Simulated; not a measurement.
# SnTiCo, PBE +U with spin-orbit coupling: a self-consistent calculation at fixed positions

Program: an electronic-structure code (development build), plane waves with its own PAW datasets. The cell is strained, with displaced atoms. It was generated, and needn't be a real material.

## Input

Lengths are in Å, energies in eV and positions fractional. Keys for the starting density, mixing and convergence are left out.

```yaml
crystal:
  lattice:
    - [0.075171, 3.039899, 2.970679]
    - [2.983784, 0.017787, 3.028063]
    - [2.932979, 3.046478, 0.068592]
  atoms:
    - { symbol: Sn, position: [0.494993, 0.501398, 0.4961] }
    - { symbol: Ti, position: [0.259584, 0.246331, 0.237785], spin: 1, spin_axis: [0.69347, 0.7203, 0.01622] }
    - { symbol: Co, position: [0.996254, 0.996287, 0.004946], spin: 3, spin_axis: [0.69347, 0.7203, 0.01622] }
kpoints:
  mp_grid: { grid: [5, 5, 5], shift: [0.5, 0.5, 0.0] }
magnetization:
  noncollinear: true
  spin_orbit: true
scf:
  occupations: { method: fermi_dirac }
hamiltonian:
  pseudopotentials: { kind: paw_fr }
  xc: pbe
  hubbard:
    projectors: all-electron-ortho-atomic
    sites:
      - { species: Co, l: d, u_eff: 3.47 }
      - { species: Ti, l: d, u_eff: 3.6 }
basis:
  ecutwfc: 420
```

## Result

- Free energy: -13645.9994 eV per cell, -4548.6665 eV per atom (its zero depends on the PAW datasets)
- Energy extrapolated to zero smearing: -13645.9809 eV per cell
- Valence electrons: 43
- k-points at the start of the run: 125
- Spin: spinor wavefunctions
- Total spin moment of the cell: about (0.4, 1.9, -0.2) μB

Electrons near each atom are the smooth valence density's integral over a sphere (radii in Å: Sn 1.40, Ti 1.40, Co 1.39). The spheres may overlap, only waves up to 11 Å⁻¹ are summed, and the values aren't ionic charges. The spin moments are the program's own, under a smooth weight round each atom that overlaps its neighbours', so an atom can show some of a neighbour's spin and they needn't add up to the total.

| Atom | Electrons | Spin moment (x, y, z), μB |
|---|---|---|
| Sn 1 | 12.69 | 0.00, -0.01, 0.00 |
| Ti 2 | 11.29 | 0.05, 0.25, -0.02 |
| Co 3 | 16.57 | 0.32, 1.64, -0.13 |

Eigenvalues of the Hubbard occupation matrices (spin and orbital together):

- Ti 2 3d: 0.10 0.11 0.12 0.13 0.33 0.35 0.36 0.42 0.45 0.58
- Co 3 3d: 0.12 0.14 0.91 0.91 0.92 0.94 0.94 0.94 0.97 0.97

Long-wave Fourier components of the smooth valence density, as its integral over the cell times exp(-iG·r), in electrons:

| h k l | d, Å | Re | Im |
|---|---|---|---|
| 1 1 1 | 3.495 | 3.94 | 7.88 |
| 0 1 0 | 3.468 | 4.44 | -7.66 |
| 0 0 1 | 3.387 | 4.90 | -8.52 |
| 1 0 0 | 3.377 | 3.81 | -7.85 |
| 1 0 1 | 3.034 | 13.6 | 0.25 |
| 1 1 0 | 2.963 | 13.4 | 1.04 |
| 0 1 1 | 2.919 | 13.3 | -0.69 |
| 1 2 1 | 2.125 | 20.9 | 0.94 |
| 2 1 1 | 2.124 | 20.9 | 0.73 |
| 0 1 -1 | 2.116 | 20.8 | 0.08 |
| 1 1 2 | 2.112 | 20.7 | 0.84 |
| 1 -1 0 | 2.095 | 20.6 | -0.20 |
| 1 0 -1 | 2.036 | 19.9 | -0.10 |
| 2 1 2 | 1.833 | 4.56 | -4.60 |

This state isn't known to be the ground state.
